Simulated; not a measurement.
# Ni2Sn2Ti2, r2SCAN: a self-consistent calculation at fixed positions

Program: an electronic-structure code (development build), plane waves with its own PAW datasets. The cell is a crystal's, with a point defect. It was generated, and needn't be a real material.

## Input

Lengths are in Å, energies in eV and positions fractional. Keys for the starting density, mixing and convergence are left out.

```yaml
crystal:
  lattice:
    - [-3.149955, 6.255585, 3.007996]
    - [3.028155, -0.040033, 2.966262]
    - [3.058114, 3.116869, -0.069993]
  atoms:
    - { symbol: Ni, position: [0.0011, 0.96103, 0.047376] }
    - { symbol: Ni, position: [0.492444, 0.516871, 0.007819] }
    - { symbol: Sn, position: [0.09962, 0.40295, 0.3027] }
    - { symbol: Ti, position: [0.610378, 0.841015, 0.271411] }
    - { symbol: Ti, position: [0.251098, 0.758694, 0.491272] }
    - { symbol: Sn, position: [0.752568, 0.201231, 0.499965] }
kpoints:
  mp_grid: { grid: [3, 5, 5], shift: [0.0, 0.5, 0.0] }
magnetization:
  spin_polarized: false
scf:
  occupations: { method: cold, width: 0.0254 }
  lower_state_search: "off"
hamiltonian:
  pseudopotentials: { kind: paw }
  xc: r2scan
basis:
  ecutwfc: 500
```

## Result

- Free energy: -28773.3031 eV per cell, -4795.5505 eV per atom (its zero depends on the PAW datasets)
- Energy extrapolated to zero smearing: -28773.3032 eV per cell
- Valence electrons: 88
- k-points at the start of the run: 38
- Spin: not polarised

Electrons near each atom are the smooth valence density's integral over a sphere (radii in Å: Ni 1.38, Sn 1.40, Ti 1.40). The spheres may overlap, only waves up to 11 Å⁻¹ are summed, and the values aren't ionic charges.

| Atom | Electrons |
|---|---|
| Ni 1 | 17.64 |
| Ni 2 | 17.49 |
| Sn 3 | 12.75 |
| Ti 4 | 10.99 |
| Ti 5 | 10.82 |
| Sn 6 | 12.51 |

Long-wave Fourier components of the smooth valence density, as its integral over the cell times exp(-iG·r), in electrons:

| h k l | d, Å | Re | Im |
|---|---|---|---|
| 1 0 0 | 7.149 | 1.95 | 0.37 |
| 1 0 1 | 3.774 | -2.91 | -5.50 |
| 0 1 1 | 3.659 | 1.11 | 5.95 |
| 0 1 0 | 3.639 | -0.29 | 6.05 |
| 0 0 1 | 3.590 | 7.00 | -22.6 |
| 2 0 0 | 3.575 | 16.2 | -15.4 |
| 1 -1 0 | 3.540 | 9.63 | 18.0 |
| 1 1 1 | 3.480 | 14.0 | 11.5 |
| 2 0 1 | 3.132 | 27.0 | -3.87 |
| 1 -1 -1 | 3.072 | 28.5 | -4.62 |
| 1 1 0 | 3.010 | 26.8 | 2.27 |
| 2 -1 0 | 2.849 | -5.80 | -3.84 |
| 1 0 -1 | 2.838 | -1.53 | 3.27 |
| 2 1 1 | 2.778 | 5.10 | -2.24 |

This state isn't known to be the ground state.
